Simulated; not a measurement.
# Sc4O8Cu4, PBE +U: a self-consistent calculation at fixed positions

Program: an electronic-structure code (development build), plane waves with its own PAW datasets. The cell matches entry 1531592 of the Crystallography Open Database, at 1.021 times its volume per atom.

## Input

Lengths are in Å, energies in eV and positions fractional. Keys for the starting density, mixing and convergence are left out.

```yaml
crystal:
  lattice:
    - [6.51889192, 0.0, 0.0]
    - [-1.62972298, 2.82276178, 0.0]
    - [0.0, 0.0, 11.44799197]
  atoms:
    - { symbol: Sc, position: [0.0, 0.0, 0.0] }
    - { symbol: Sc, position: [0.5, 0.0, 0.0] }
    - { symbol: Sc, position: [0.0, 0.0, 0.5] }
    - { symbol: Sc, position: [0.5, 0.0, 0.5] }
    - { symbol: O, position: [0.16665, 0.6667, 0.0894] }
    - { symbol: O, position: [0.66665, 0.6667, 0.0894] }
    - { symbol: O, position: [0.3333, 0.3333, 0.5894] }
    - { symbol: O, position: [0.8333, 0.3333, 0.5894] }
    - { symbol: O, position: [0.16665, 0.6667, 0.4106] }
    - { symbol: O, position: [0.66665, 0.6667, 0.4106] }
    - { symbol: O, position: [0.33335, 0.3334, 0.9106] }
    - { symbol: O, position: [0.83335, 0.3334, 0.9106] }
    - { symbol: Cu, position: [0.16665, 0.6667, 0.25] }
    - { symbol: Cu, position: [0.66665, 0.6667, 0.25] }
    - { symbol: Cu, position: [0.3333, 0.3333, 0.75] }
    - { symbol: Cu, position: [0.8333, 0.3333, 0.75] }
kpoints:
  mp_grid: { grid: [3, 6, 2], shift: [0.5, 0.0, 0.5] }
magnetization:
  spin_polarized: false
scf:
  occupations: { method: fermi_dirac }
hamiltonian:
  pseudopotentials: { kind: paw }
  xc: pbe
  hubbard:
    projectors: all-electron-ortho-atomic
    sites: [{ species: Cu, l: d, u: 6.21, j: 0.56 }]
basis:
  ecutwfc: 420
```

## Result

- Free energy: -39598.5623 eV per cell, -2474.9101 eV per atom (its zero depends on the PAW datasets)
- Energy extrapolated to zero smearing: -39598.5623 eV per cell
- Valence electrons: 168
- k-points at the start of the run: 18
- Spin: not polarised

Electrons near each atom are the smooth valence density's integral over a sphere (radii in Å: Sc 1.40, O 0.95, Cu 1.40). The spheres may overlap, only waves up to 11 Å⁻¹ are summed, and the values aren't ionic charges.

| Atom | Electrons |
|---|---|
| Sc 1 | 9.86 |
| Sc 2 | 9.86 |
| Sc 3 | 9.86 |
| Sc 4 | 9.86 |
| O 5 | 5.75 |
| O 6 | 5.75 |
| O 7 | 5.75 |
| O 8 | 5.75 |
| O 9 | 5.75 |
| O 10 | 5.75 |
| O 11 | 5.75 |
| O 12 | 5.75 |
| Cu 13 | 18.97 |
| Cu 14 | 18.97 |
| Cu 15 | 18.97 |
| Cu 16 | 18.97 |

Eigenvalues of the Hubbard occupation matrices (for one spin):

- Cu 13 3d: 0.89 1.00 1.00 1.00 1.00
- Cu 14 3d: 0.89 1.00 1.00 1.00 1.00
- Cu 15 3d: 0.89 1.00 1.00 1.00 1.00
- Cu 16 3d: 0.89 1.00 1.00 1.00 1.00

Long-wave Fourier components of the smooth valence density, as its integral over the cell times exp(-iG·r), in electrons:

| h k l | d, Å | Re | Im |
|---|---|---|---|
| 0 0 2 | 5.724 | -14.3 | 0.00 |
| 0 0 4 | 2.862 | 59.7 | 0.00 |
| 2 0 0 | 2.823 | -21.9 | -0.01 |
| 2 -1 0 | 2.823 | -21.9 | -0.01 |
| 0 1 0 | 2.823 | -21.9 | 0.00 |
| 2 0 1 | 2.741 | -63.9 | -0.02 |
| 2 0 -1 | 2.741 | 63.9 | 0.02 |
| 2 -1 1 | 2.741 | 63.9 | 0.02 |
| 2 -1 -1 | 2.741 | -63.9 | -0.02 |
| 0 1 1 | 2.741 | 63.9 | 0.00 |
| 0 1 -1 | 2.741 | -63.9 | 0.00 |
| 2 0 2 | 2.532 | 41.4 | 0.01 |
| 2 0 -2 | 2.532 | 41.4 | 0.00 |
| 2 -1 2 | 2.532 | 41.4 | 0.01 |

This state isn't known to be the ground state.
